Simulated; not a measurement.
# Ba2Cd2Sb2F2, PBE: a self-consistent calculation at fixed positions

Program: an electronic-structure code (development build), plane waves with its own PAW datasets. The cell is disordered. It was generated, and needn't be a real material.

## Input

Lengths are in Å, energies in eV and positions fractional. Keys for the starting density, mixing and convergence are left out.

```yaml
crystal:
  lattice:
    - [5.313642, -0.440704, 0.490869]
    - [-1.367803, 5.982738, -0.550635]
    - [0.313472, 0.210056, 7.016579]
  atoms:
    - { symbol: Ba, position: [0.100877, 0.100801, 0.773457] }
    - { symbol: Ba, position: [0.382054, 0.958407, 0.206238] }
    - { symbol: Cd, position: [0.74696, 0.655104, 0.361523] }
    - { symbol: Cd, position: [0.232822, 0.619482, 0.588272] }
    - { symbol: Sb, position: [0.999468, 0.306383, 0.229552] }
    - { symbol: Sb, position: [0.864231, 0.548114, 0.938723] }
    - { symbol: F, position: [0.700932, 0.320298, 0.585519] }
    - { symbol: F, position: [0.458165, 0.426833, 0.135576] }
kpoints:
  mp_grid: { grid: [4, 3, 3], shift: [0.0, 0.0, 0.0] }
magnetization:
  spin_polarized: false
scf:
  occupations: { method: fermi_dirac }
  lower_state_search: "off"
hamiltonian:
  pseudopotentials: { kind: paw }
  xc: pbe
basis:
  ecutwfc: 420
```

## Result

- Free energy: -42995.3974 eV per cell, -5374.4247 eV per atom (its zero depends on the PAW datasets)
- Energy extrapolated to zero smearing: -42995.3473 eV per cell
- Valence electrons: 104
- k-points at the start of the run: 19
- Spin: not polarised

Electrons near each atom are the smooth valence density's integral over a sphere (radii in Å: Ba 1.40, Cd 1.40, Sb 1.40, F 0.96). The spheres may overlap, only waves up to 11 Å⁻¹ are summed, and the values aren't ionic charges.

| Atom | Electrons |
|---|---|
| Ba 1 | 7.37 |
| Ba 2 | 7.39 |
| Cd 3 | 18.72 |
| Cd 4 | 18.74 |
| Sb 5 | 13.11 |
| Sb 6 | 13.08 |
| F 7 | 6.61 |
| F 8 | 6.68 |

Long-wave Fourier components of the smooth valence density, as its integral over the cell times exp(-iG·r), in electrons:

| h k l | d, Å | Re | Im |
|---|---|---|---|
| 0 0 1 | 6.961 | -11.5 | -14.0 |
| 0 1 0 | 5.859 | -35.7 | 7.44 |
| 1 0 0 | 5.058 | 14.1 | 5.71 |
| 1 -1 0 | 4.574 | -5.27 | -6.23 |
| 0 1 -1 | 4.552 | 8.10 | -16.1 |
| 0 1 1 | 4.416 | 4.43 | -11.1 |
| 1 0 1 | 4.342 | 17.6 | 8.08 |
| 1 -1 1 | 4.074 | 5.32 | -20.6 |
| 1 0 -1 | 3.880 | -8.37 | -0.97 |
| 1 -1 -1 | 3.612 | 3.68 | 3.56 |
| 0 0 2 | 3.480 | -4.16 | -6.29 |
| 1 1 0 | 3.359 | -5.38 | -15.1 |
| 1 1 1 | 3.099 | -24.5 | 7.80 |
| 1 0 2 | 3.039 | -31.8 | 12.5 |

This state isn't known to be the ground state.
